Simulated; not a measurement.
# Ba2Ti2O6, r2SCAN +U: a self-consistent calculation at fixed positions

Program: an electronic-structure code (development build), plane waves with its own PAW datasets. The cell matches entry 9014627 of the Crystallography Open Database, at 1.012 times its volume per atom.

## Input

Lengths are in Å, energies in eV and positions fractional. Keys for the starting density, mixing and convergence are left out.

```yaml
crystal:
  lattice:
    - [-3.99617205, 0.0, 0.0]
    - [0.0, -5.69318487, 5.71266076]
    - [0.0, 2.84659243, 2.85633038]
  atoms:
    - { symbol: Ba, position: [0.0, 0.0, 0.0] }
    - { symbol: Ba, position: [0.0, 0.5, 0.0] }
    - { symbol: Ti, position: [0.5, 0.25715, 0.5143] }
    - { symbol: Ti, position: [0.5, 0.75715, 0.5143] }
    - { symbol: O, position: [0.0, 0.2445, 0.489] }
    - { symbol: O, position: [0.0, 0.7445, 0.489] }
    - { symbol: O, position: [0.5, 0.496115, 0.50443] }
    - { symbol: O, position: [0.5, 0.996115, 0.50443] }
    - { symbol: O, position: [0.5, 0.252215, 0.99223] }
    - { symbol: O, position: [0.5, 0.752215, 0.99223] }
kpoints:
  mp_grid: { grid: [5, 3, 5], shift: [0.0, 0.5, 0.0] }
magnetization:
  spin_polarized: true
scf:
  occupations: { method: methfessel_paxton, width: 0.1512 }
hamiltonian:
  pseudopotentials: { kind: paw }
  xc: r2scan
  hubbard:
    projectors: all-electron-ortho-atomic
    sites: [{ species: Ti, l: d, u_eff: 4.83 }]
basis:
  ecutwfc: 500
```

## Result

- Free energy: -20359.5049 eV per cell, -2035.9505 eV per atom (its zero depends on the PAW datasets)
- Energy extrapolated to zero smearing: -20359.5049 eV per cell
- Valence electrons: 80
- k-points at the start of the run: 24
- Spin: collinear, with every site's spin moment under 0.01 μB

Electrons near each atom are the smooth valence density's integral over a sphere (radii in Å: Ba 1.40, Ti 1.40, O 0.95). The spheres may overlap, only waves up to 11 Å⁻¹ are summed, and the values aren't ionic charges.

| Atom | Electrons |
|---|---|
| Ba 1 | 7.44 |
| Ba 2 | 7.44 |
| Ti 3 | 11.51 |
| Ti 4 | 11.51 |
| O 5 | 5.77 |
| O 6 | 5.77 |
| O 7 | 5.77 |
| O 8 | 5.77 |
| O 9 | 5.77 |
| O 10 | 5.77 |

Long-wave Fourier components of the smooth valence density, as its integral over the cell times exp(-iG·r), in electrons:

| h k l | d, Å | Re | Im |
|---|---|---|---|
| 0 2 0 | 4.033 | -16.8 | 1.64 |
| 0 0 1 | 4.033 | -16.8 | 1.64 |
| 1 0 0 | 3.996 | -16.9 | 0.00 |
| 0 2 1 | 2.856 | 10.6 | -1.64 |
| 0 2 -1 | 2.847 | 10.9 | 0.00 |
| 1 2 0 | 2.838 | 10.8 | -2.53 |
| 1 -2 0 | 2.838 | 10.8 | 2.53 |
| 1 0 1 | 2.838 | 10.8 | -2.53 |
| 1 0 -1 | 2.838 | 10.8 | 2.53 |
| 1 2 1 | 2.324 | 14.7 | 3.40 |
| 1 -2 -1 | 2.324 | 14.7 | -3.40 |
| 1 2 -1 | 2.318 | 14.5 | 0.00 |
| 1 -2 1 | 2.318 | 14.5 | 0.00 |
| 0 4 0 | 2.016 | 29.8 | -0.56 |

This state isn't known to be the ground state.
